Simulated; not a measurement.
# Rh2Sn2, HSE06: a self-consistent calculation at fixed positions

Program: an electronic-structure code (development build), plane waves with its own PAW datasets. The cell is strained, with displaced atoms. It was generated, and needn't be a real material.

## Input

Lengths are in Å, energies in eV and positions fractional. Keys for the starting density, mixing and convergence are left out.

```yaml
crystal:
  lattice:
    - [2.167234, 3.613853, -0.019195]
    - [-2.289119, 3.684223, -0.05213]
    - [0.042155, -0.052707, 5.510992]
  atoms:
    - { symbol: Rh, position: [0.984825, 0.017277, 0.012037] }
    - { symbol: Rh, position: [0.996009, 0.998438, 0.503641] }
    - { symbol: Sn, position: [0.340696, 0.305992, 0.245822] }
    - { symbol: Sn, position: [0.665856, 0.645252, 0.745741] }
kpoints:
  mp_grid: { grid: [3, 3, 2], shift: [0, 0, 0] }
magnetization:
  spin_polarized: false
scf:
  occupations: { method: fermi_dirac }
hamiltonian:
  pseudopotentials: { kind: paw }
  xc: hse06
basis:
  ecutwfc: 420
```

## Result

The hybrid ran on the mesh above. Its free energy and density were then corrected to a 5×5×3 mesh, by adding the change that a PBE run showed between the two meshes.

- Free energy: -24867.3596 eV per cell, -6216.8399 eV per atom (its zero depends on the PAW datasets)
- Valence electrons: 62
- k-points at the start of the run: 10
- Spin: not polarised

Electrons near each atom are the smooth valence density's integral over a sphere (radii in Å: Rh 1.40, Sn 1.40). The spheres may overlap, only waves up to 11 Å⁻¹ are summed, and the values aren't ionic charges.

| Atom | Electrons |
|---|---|
| Rh 1 | 16.24 |
| Rh 2 | 16.22 |
| Sn 3 | 12.14 |
| Sn 4 | 12.09 |

Long-wave Fourier components of the smooth valence density, as the integral over the cell of the density times exp(-iG·r), in electrons:

| h k l | d, Å | Re | Im |
|---|---|---|---|
| 0 0 1 | 5.510 | -0.05 | -0.78 |
| 0 1 0 | 3.857 | 16.2 | -2.75 |
| 1 0 0 | 3.748 | 15.1 | 1.74 |
| 1 1 0 | 3.647 | 15.5 | -0.99 |
| 0 1 -1 | 3.194 | 14.8 | 1.11 |
| 0 1 1 | 3.127 | -14.6 | -4.53 |
| 1 0 1 | 3.103 | -14.1 | 0.11 |
| 1 0 -1 | 3.095 | 14.0 | 0.69 |
| 1 1 -1 | 3.068 | -14.2 | -1.47 |
| 1 1 1 | 3.015 | 13.9 | 1.14 |
| 0 0 2 | 2.755 | 4.63 | -2.78 |
| 0 1 -2 | 2.266 | 21.8 | 1.37 |
| 1 -1 0 | 2.227 | 27.1 | -0.38 |
| 1 0 2 | 2.222 | 21.8 | -0.39 |

This state isn't known to be the ground state.
